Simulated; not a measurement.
# Mn2P2Rb2, r2SCAN: a self-consistent calculation at fixed positions

Program: an electronic-structure code (development build), plane waves with its own PAW datasets. The cell is disordered. It was generated, and needn't be a real material.

## Input

Lengths are in Å, energies in eV and positions fractional. Keys for the starting density, mixing and convergence are left out.

```yaml
crystal:
  lattice:
    - [4.433474, 0.09978, -1.384899]
    - [-0.23573, 5.606424, 0.161465]
    - [0.154573, -0.272742, 5.903247]
  atoms:
    - { symbol: Mn, position: [0.562927, 0.325429, 0.589088] }
    - { symbol: Mn, position: [0.370988, 0.507443, 0.936155] }
    - { symbol: P, position: [0.281644, 0.763989, 0.263093] }
    - { symbol: P, position: [0.378921, 0.015757, 0.993512] }
    - { symbol: Rb, position: [0.856783, 0.832155, 0.628094] }
    - { symbol: Rb, position: [0.956658, 0.258239, 0.204031] }
kpoints:
  mp_grid: { grid: [4, 3, 3], shift: [0.5, 0.0, 0.5] }
magnetization:
  spin_polarized: false
scf:
  occupations: { method: fermi_dirac }
  lower_state_search: "off"
hamiltonian:
  pseudopotentials: { kind: paw }
  xc: r2scan
basis:
  ecutwfc: 500
```

## Result

- Free energy: -15872.6555 eV per cell, -2645.4426 eV per atom (its zero depends on the PAW datasets)
- Energy extrapolated to zero smearing: -15872.5169 eV per cell
- Valence electrons: 58
- k-points at the start of the run: 18
- Spin: not polarised

Electrons near each atom are the smooth valence density's integral over a sphere (radii in Å: Mn 1.40, P 1.39, Rb 1.40). The spheres may overlap, only waves up to 11 Å⁻¹ are summed, and the values aren't ionic charges.

| Atom | Electrons |
|---|---|
| Mn 1 | 13.94 |
| Mn 2 | 14.05 |
| P 3 | 4.42 |
| P 4 | 4.43 |
| Rb 5 | 7.58 |
| Rb 6 | 7.61 |

Long-wave Fourier components of the smooth valence density, as the integral over the cell of the density times exp(-iG·r), in electrons:

| h k l | d, Å | Re | Im |
|---|---|---|---|
| 0 0 1 | 5.684 | 1.71 | 7.08 |
| 0 1 0 | 5.610 | -12.3 | -8.65 |
| 1 0 0 | 4.466 | -13.4 | -3.24 |
| 1 0 -1 | 4.100 | 2.40 | -4.94 |
| 0 1 -1 | 4.047 | -4.97 | 9.46 |
| 0 1 1 | 3.940 | -6.05 | -1.52 |
| 1 -1 0 | 3.552 | 7.81 | -0.30 |
| 1 1 0 | 3.438 | 16.3 | 12.6 |
| 1 -1 -1 | 3.328 | -6.68 | 6.84 |
| 1 1 -1 | 3.292 | 14.4 | -7.69 |
| 1 0 1 | 3.120 | -2.76 | -23.5 |
| 0 0 2 | 2.842 | 7.77 | -7.53 |
| 0 2 0 | 2.805 | -1.55 | 10.9 |
| 1 -1 1 | 2.772 | 7.87 | 23.6 |

This state isn't known to be the ground state. Spin polarisation was switched off, and a magnetic state may lie much lower.
